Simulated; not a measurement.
# Cu2La2Te2, a composed functional: a self-consistent calculation at fixed positions

Program: an electronic-structure code (development build), plane waves with its own PAW datasets. The cell is a known structure type with other elements put in, at an estimated volume. It was generated, and needn't be a real material.

## Input

Lengths are in Å, energies in eV and positions fractional. Keys for the starting density, mixing and convergence are left out.

```yaml
crystal:
  lattice:
    - [4.680161, 0.0, 0.0]
    - [0.0, 4.680161, 0.0]
    - [0.0, 0.0, 7.597248]
  atoms:
    - { symbol: Cu, position: [0.75, 0.25, 0.5] }
    - { symbol: Cu, position: [0.25, 0.75, 0.5] }
    - { symbol: La, position: [0.25, 0.25, 0.166] }
    - { symbol: La, position: [0.75, 0.75, 0.834] }
    - { symbol: Te, position: [0.25, 0.25, 0.723] }
    - { symbol: Te, position: [0.75, 0.75, 0.277] }
kpoints:
  mp_grid: { grid: [2, 2, 1], shift: [0, 0, 0] }
magnetization:
  spin_polarized: false
scf:
  occupations: { method: gaussian, width: 0.1051 }
hamiltonian:
  pseudopotentials: { kind: paw }
  xc: { exchange: pbe, correlation: pbe, exx: { coeff: 0.345 } }
basis:
  ecutwfc: 420
```

## Result

The hybrid ran on the mesh above. Its free energy and density were then corrected to a 4×4×3 mesh, by adding the change that a PBE run showed between the two meshes.

- Free energy: -39731.3792 eV per cell, -6621.8965 eV per atom (its zero depends on the PAW datasets)
- Valence electrons: 92
- k-points at the start of the run: 3
- Spin: not polarised

Electrons near each atom are the smooth valence density's integral over a sphere (radii in Å: Cu 1.40, La 1.40, Te 1.40). The spheres may overlap, only waves up to 11 Å⁻¹ are summed, and the values aren't ionic charges.

| Atom | Electrons |
|---|---|
| Cu 1 | 18.30 |
| Cu 2 | 18.30 |
| La 3 | 8.07 |
| La 4 | 8.07 |
| Te 5 | 14.09 |
| Te 6 | 14.09 |

Long-wave Fourier components of the smooth valence density, as its integral over the cell times exp(-iG·r), in electrons:

| h k l | d, Å | Re | Im |
|---|---|---|---|
| 0 0 1 | 7.597 | -31.9 | 0.00 |
| 0 1 1 | 3.985 | 12.7 | 0.00 |
| 0 1 -1 | 3.985 | -12.7 | 0.00 |
| 1 0 1 | 3.985 | 12.7 | 0.00 |
| 1 0 -1 | 3.985 | -12.7 | 0.00 |
| 0 0 2 | 3.799 | 5.55 | 0.00 |
| 1 1 0 | 3.309 | 1.19 | 0.00 |
| 1 -1 0 | 3.309 | -1.19 | 0.00 |
| 1 1 1 | 3.034 | -30.2 | 0.00 |
| 1 1 -1 | 3.034 | -30.2 | 0.00 |
| 1 -1 1 | 3.034 | 30.2 | 0.00 |
| 1 -1 -1 | 3.034 | 30.2 | 0.00 |
| 0 1 2 | 2.949 | -12.7 | 0.00 |
| 0 1 -2 | 2.949 | 12.7 | 0.00 |

A later search on this cell and these settings reached a state 34 meV per atom lower, so the state above isn't the ground state.
